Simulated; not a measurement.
# PLiTe4Zn, a composed functional: a self-consistent calculation at fixed positions

Program: an electronic-structure code (development build), plane waves with its own PAW datasets. The cell is a known structure type with other elements put in, then strained and with its atoms displaced. It was generated, and needn't be a real material.

## Input

Lengths are in Å, energies in eV and positions fractional. Keys for the starting density, mixing and convergence are left out.

```yaml
crystal:
  lattice:
    - [-0.007619, 6.679719, 0.113053]
    - [6.412985, -0.007619, 0.017115]
    - [3.189389, 3.248236, -5.020238]
  atoms:
    - { symbol: P, position: [0.735143, 0.212486, 0.533008] }
    - { symbol: Li, position: [0.503338, 0.502063, 0.014013] }
    - { symbol: Te, position: [0.398986, 0.901996, 0.745809] }
    - { symbol: Te, position: [0.079059, 0.12531, 0.270907] }
    - { symbol: Te, position: [0.836433, 0.348653, 0.728814] }
    - { symbol: Te, position: [0.637701, 0.590201, 0.267401] }
    - { symbol: Zn, position: [0.991649, 0.994635, 0.997884] }
kpoints:
  mp_grid: { grid: [2, 2, 2], shift: [0, 0, 0] }
magnetization:
  spin_polarized: false
scf:
  occupations: { method: gaussian, width: 0.0135 }
hamiltonian:
  pseudopotentials: { kind: paw }
  xc: { preset: r2scan0, exx: 0.237 }
basis:
  ecutwfc: 500
```

## Result

The hybrid ran on the mesh above. Its free energy and density were then corrected to a 3×4×4 mesh, by adding the change that an r2SCAN run showed between the two meshes.

- Free energy: -32269.2957 eV per cell, -4609.8994 eV per atom (its zero depends on the PAW datasets)
- Valence electrons: 84
- k-points at the start of the run: 8
- Spin: not polarised

Electrons near each atom are the smooth valence density's integral over a sphere (radii in Å: P 1.39, Li 1.40, Te 1.40, Zn 1.40). The spheres may overlap, only waves up to 11 Å⁻¹ are summed, and the values aren't ionic charges.

| Atom | Electrons |
|---|---|
| P 1 | 5.01 |
| Li 2 | 2.77 |
| Te 3 | 14.26 |
| Te 4 | 14.19 |
| Te 5 | 14.34 |
| Te 6 | 14.16 |
| Zn 7 | 11.14 |

Long-wave Fourier components of the smooth valence density, as its integral over the cell times exp(-iG·r), in electrons:

| h k l | d, Å | Re | Im |
|---|---|---|---|
| 1 0 0 | 5.670 | 7.01 | 11.6 |
| 1 0 1 | 5.495 | 6.86 | -11.0 |
| 0 1 0 | 5.437 | 10.1 | -8.37 |
| 0 1 1 | 5.411 | 9.51 | 10.9 |
| 0 0 1 | 5.083 | 4.12 | 0.64 |
| 1 -1 0 | 4.631 | 8.27 | -0.65 |
| 1 1 1 | 4.619 | 7.05 | 0.85 |
| 1 1 0 | 3.466 | 18.4 | -38.8 |
| 1 -1 -1 | 3.458 | 11.5 | 41.3 |
| 1 -1 1 | 3.390 | 13.0 | -40.8 |
| 1 1 2 | 3.373 | 9.69 | 39.0 |
| 2 0 1 | 3.338 | -24.6 | -4.10 |
| 0 2 1 | 3.207 | -25.1 | -2.32 |
| 1 0 -1 | 3.064 | 6.00 | 2.63 |

This state isn't known to be the ground state.
